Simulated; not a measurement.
# Hg2Mn2, LDA: a self-consistent calculation at fixed positions

Program: an electronic-structure code (development build), plane waves with its own PAW datasets. The cell is strained, with displaced atoms. It was generated, and needn't be a real material.

## Input

Lengths are in Å, energies in eV and positions fractional. Keys for the starting density, mixing and convergence are left out.

```yaml
crystal:
  lattice:
    - [6.575837, -0.032566, -0.082854]
    - [-0.016283, 3.342716, -0.093274]
    - [-0.041742, -0.093984, 3.220695]
  atoms:
    - { symbol: Hg, position: [0.982139, 0.003527, 0.071681] }
    - { symbol: Hg, position: [0.498037, 0.991217, 0.992213] }
    - { symbol: Mn, position: [0.230854, 0.495189, 0.442452] }
    - { symbol: Mn, position: [0.75951, 0.540629, 0.492339] }
kpoints:
  mp_grid: { grid: [3, 5, 6], shift: [0.0, 0.0, 0.5] }
magnetization:
  spin_polarized: false
scf:
  occupations: { method: fermi_dirac, width: 0.0126 }
  lower_state_search: "off"
hamiltonian:
  pseudopotentials: { kind: paw }
  xc: lda
basis:
  ecutwfc: 420
```

## Result

- Free energy: -34722.7985 eV per cell, -8680.6996 eV per atom (its zero depends on the PAW datasets)
- Energy extrapolated to zero smearing: -34722.7957 eV per cell
- Valence electrons: 70
- k-points at the start of the run: 45
- Spin: not polarised

Electrons near each atom are the smooth valence density's integral over a sphere (radii in Å: Hg 1.40, Mn 1.40). The spheres may overlap, only waves up to 11 Å⁻¹ are summed, and the values aren't ionic charges.

| Atom | Electrons |
|---|---|
| Hg 1 | 18.81 |
| Hg 2 | 18.65 |
| Mn 3 | 14.21 |
| Mn 4 | 14.28 |

Long-wave Fourier components of the smooth valence density, as its integral over the cell times exp(-iG·r), in electrons:

| h k l | d, Å | Re | Im |
|---|---|---|---|
| 1 0 0 | 6.574 | 2.36 | 1.86 |
| 0 1 0 | 3.338 | 5.34 | 2.91 |
| 2 0 0 | 3.287 | 4.95 | 2.01 |
| 0 0 1 | 3.216 | 4.14 | -9.48 |
| 1 -1 0 | 2.990 | 0.97 | 2.35 |
| 1 1 0 | 2.963 | -4.82 | 0.65 |
| 1 0 -1 | 2.919 | -0.55 | 6.71 |
| 1 0 1 | 2.860 | -5.48 | -5.88 |
| 0 1 -1 | 2.385 | 35.5 | -1.34 |
| 2 -1 0 | 2.355 | 36.2 | 5.07 |
| 2 1 0 | 2.329 | 35.2 | 1.83 |
| 2 0 -1 | 2.329 | 34.1 | 3.26 |
| 2 0 1 | 2.269 | 33.6 | 2.78 |
| 0 1 1 | 2.253 | 33.2 | -1.74 |

This state isn't known to be the ground state.
